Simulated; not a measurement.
# Pb8Pt2, a composed functional: a self-consistent calculation at fixed positions

Program: an electronic-structure code (development build), plane waves with its own PAW datasets. The cell matches entry 1539051 of the Crystallography Open Database, at 1.010 times its volume per atom.

## Input

Lengths are in Å, energies in eV and positions fractional. Keys for the starting density, mixing and convergence are left out.

```yaml
crystal:
  lattice:
    - [6.68628219, 0.0, 0.0]
    - [0.0, 6.68628219, 0.0]
    - [0.0, 0.0, 5.99798843]
  atoms:
    - { symbol: Pb, position: [0.175, 0.675, 0.255] }
    - { symbol: Pb, position: [0.325, 0.175, 0.255] }
    - { symbol: Pb, position: [0.825, 0.325, 0.255] }
    - { symbol: Pb, position: [0.675, 0.825, 0.255] }
    - { symbol: Pb, position: [0.175, 0.325, 0.745] }
    - { symbol: Pb, position: [0.325, 0.825, 0.745] }
    - { symbol: Pb, position: [0.825, 0.675, 0.745] }
    - { symbol: Pb, position: [0.675, 0.175, 0.745] }
    - { symbol: Pt, position: [0.0, 0.0, 0.0] }
    - { symbol: Pt, position: [0.5, 0.5, 0.0] }
kpoints:
  mp_grid: { grid: [3, 3, 3], shift: [0.0, 0.0, 0.5] }
magnetization:
  spin_polarized: false
scf:
  occupations: { method: fermi_dirac }
  lower_state_search: "off"
hamiltonian:
  pseudopotentials: { kind: paw }
  xc: { exchange: rpw86, correlation: pbe }
basis:
  ecutwfc: 420
```

## Result

- Free energy: -121126.7928 eV per cell, -12112.6793 eV per atom (its zero depends on the PAW datasets)
- Energy extrapolated to zero smearing: -121126.6965 eV per cell
- Valence electrons: 148
- k-points at the start of the run: 6
- Spin: not polarised

Electrons near each atom are the smooth valence density's integral over a sphere (radii in Å: Pb 1.40, Pt 1.40). The spheres may overlap, only waves up to 11 Å⁻¹ are summed, and the values aren't ionic charges.

| Atom | Electrons |
|---|---|
| Pb 1 | 12.03 |
| Pb 2 | 12.03 |
| Pb 3 | 12.03 |
| Pb 4 | 12.03 |
| Pb 5 | 12.03 |
| Pb 6 | 12.03 |
| Pb 7 | 12.03 |
| Pb 8 | 12.03 |
| Pt 9 | 17.00 |
| Pt 10 | 17.00 |

Long-wave Fourier components of the smooth valence density, as the integral over the cell of the density times exp(-iG·r), in electrons:

| h k l | d, Å | Re | Im |
|---|---|---|---|
| 0 0 1 | 5.998 | 28.6 | 0.00 |
| 1 1 0 | 4.728 | 11.8 | 0.00 |
| 1 -1 0 | 4.728 | 11.8 | 0.00 |
| 1 1 1 | 3.713 | 26.2 | 0.00 |
| 1 1 -1 | 3.713 | 26.2 | 0.00 |
| 1 -1 1 | 3.713 | 26.2 | 0.00 |
| 1 -1 -1 | 3.713 | 26.2 | 0.00 |
| 0 2 0 | 3.343 | -15.0 | 0.00 |
| 2 0 0 | 3.343 | -15.0 | 0.00 |
| 0 0 2 | 2.999 | -37.8 | 0.00 |
| 0 2 1 | 2.920 | 22.3 | 0.00 |
| 0 2 -1 | 2.920 | 22.3 | 0.00 |
| 2 0 1 | 2.920 | 22.3 | 0.00 |
| 2 0 -1 | 2.920 | 22.3 | 0.00 |

This state isn't known to be the ground state.
